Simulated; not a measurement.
# AgZn, PBE: a self-consistent calculation at fixed positions

Program: an electronic-structure code (development build), plane waves with its own PAW datasets. The cell matches entry 1509567 of the Crystallography Open Database, at 1.087 times its volume per atom.

## Input

Lengths are in Å, energies in eV and positions fractional. Keys for the starting density, mixing and convergence are left out.

```yaml
crystal:
  lattice:
    - [3.175246, 0.0, 0.0]
    - [0.0, 3.175246, 0.0]
    - [0.0, 0.0, 3.175246]
  atoms:
    - { symbol: Ag, position: [0.0, 0.0, 0.0] }
    - { symbol: Zn, position: [0.5, 0.5, 0.5] }
kpoints:
  mp_grid: { grid: [6, 6, 6], shift: [0.0, 0.0, 0.0] }
magnetization:
  spin_polarized: false
scf:
  occupations: { method: fermi_dirac }
  lower_state_search: "off"
hamiltonian:
  pseudopotentials: { kind: paw }
  xc: pbe
basis:
  ecutwfc: 420
```

## Result

- Free energy: -10909.6267 eV per cell, -5454.8134 eV per atom (its zero depends on the PAW datasets)
- Energy extrapolated to zero smearing: -10909.6113 eV per cell
- Valence electrons: 31
- k-points at the start of the run: 20
- Spin: not polarised

Electrons near each atom are the smooth valence density's integral over a sphere (radii in Å: Ag 1.40, Zn 1.40). The spheres may overlap, only waves up to 11 Å⁻¹ are summed, and the values aren't ionic charges.

| Atom | Electrons |
|---|---|
| Ag 1 | 18.14 |
| Zn 2 | 11.29 |

Long-wave Fourier components of the smooth valence density, as its integral over the cell times exp(-iG·r), in electrons:

| h k l | d, Å | Re | Im |
|---|---|---|---|
| 0 0 1 | 3.175 | 4.44 | 0.00 |
| 0 1 0 | 3.175 | 4.44 | 0.00 |
| 1 0 0 | 3.175 | 4.44 | 0.00 |
| 0 1 1 | 2.245 | 16.6 | 0.00 |
| 0 1 -1 | 2.245 | 16.6 | 0.00 |
| 1 0 1 | 2.245 | 16.6 | 0.00 |
| 1 0 -1 | 2.245 | 16.6 | 0.00 |
| 1 1 0 | 2.245 | 16.6 | 0.00 |
| 1 -1 0 | 2.245 | 16.6 | 0.00 |
| 1 1 1 | 1.833 | 1.42 | 0.00 |
| 1 1 -1 | 1.833 | 1.42 | 0.00 |
| 1 -1 1 | 1.833 | 1.42 | 0.00 |
| 1 -1 -1 | 1.833 | 1.42 | 0.00 |
| 0 0 2 | 1.588 | 10.9 | 0.00 |

This state isn't known to be the ground state.
